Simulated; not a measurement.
# IF6Zn, PBE: a self-consistent calculation at fixed positions

Program: an electronic-structure code (development build), plane waves with its own PAW datasets. The cell is a known structure type with other elements put in, at an estimated volume. It was generated, and needn't be a real material.

## Input

Lengths are in Å, energies in eV and positions fractional. Keys for the starting density, mixing and convergence are left out.

```yaml
crystal:
  lattice:
    - [2.697529, 4.672254, 0.0]
    - [-2.697529, 4.672254, 0.0]
    - [0.0, -3.114833, 4.884204]
  atoms:
    - { symbol: I, position: [0.5, 0.5, 0.5] }
    - { symbol: F, position: [0.239, 0.619, 0.76] }
    - { symbol: F, position: [0.902, 0.239, 0.76] }
    - { symbol: F, position: [0.619, 0.902, 0.76] }
    - { symbol: F, position: [0.761, 0.381, 0.24] }
    - { symbol: F, position: [0.098, 0.761, 0.24] }
    - { symbol: F, position: [0.381, 0.098, 0.24] }
    - { symbol: Zn, position: [0.0, 0.0, 0.0] }
kpoints:
  mp_grid: { grid: [4, 4, 4], shift: [0.0, 0.0, 0.5] }
magnetization:
  spin_polarized: false
scf:
  occupations: { method: fermi_dirac }
  lower_state_search: "off"
hamiltonian:
  pseudopotentials: { kind: paw }
  xc: pbe
basis:
  ecutwfc: 420
```

## Result

- Free energy: -15677.6005 eV per cell, -1959.7001 eV per atom (its zero depends on the PAW datasets)
- Energy extrapolated to zero smearing: -15677.5191 eV per cell
- Valence electrons: 71
- k-points at the start of the run: 12
- Spin: not polarised

Electrons near each atom are the smooth valence density's integral over a sphere (radii in Å: I 1.40, F 0.96, Zn 1.40). The spheres may overlap, only waves up to 11 Å⁻¹ are summed, and the values aren't ionic charges.

| Atom | Electrons |
|---|---|
| I 1 | 14.63 |
| F 2 | 6.64 |
| F 3 | 6.64 |
| F 4 | 6.64 |
| F 5 | 6.64 |
| F 6 | 6.64 |
| F 7 | 6.64 |
| Zn 8 | 11.46 |

Long-wave Fourier components of the smooth valence density, as its integral over the cell times exp(-iG·r), in electrons:

| h k l | d, Å | Re | Im |
|---|---|---|---|
| 0 0 1 | 4.884 | -0.66 | 0.00 |
| 0 1 0 | 4.451 | -0.88 | 0.00 |
| 1 0 0 | 4.451 | -0.88 | 0.00 |
| 1 1 -1 | 4.451 | -0.88 | 0.00 |
| 0 1 -1 | 3.939 | 24.3 | 0.00 |
| 1 0 -1 | 3.939 | 24.3 | 0.00 |
| 1 1 0 | 3.939 | 24.3 | 0.00 |
| 0 1 1 | 2.883 | 15.0 | 0.00 |
| 1 0 1 | 2.883 | 15.0 | 0.00 |
| 1 1 -2 | 2.883 | 15.0 | 0.00 |
| 1 -1 0 | 2.697 | 2.04 | 0.00 |
| 1 2 -1 | 2.697 | 2.04 | 0.00 |
| 2 1 -1 | 2.697 | 2.04 | 0.00 |
| 0 1 -2 | 2.483 | -1.96 | 0.00 |

This state isn't known to be the ground state.
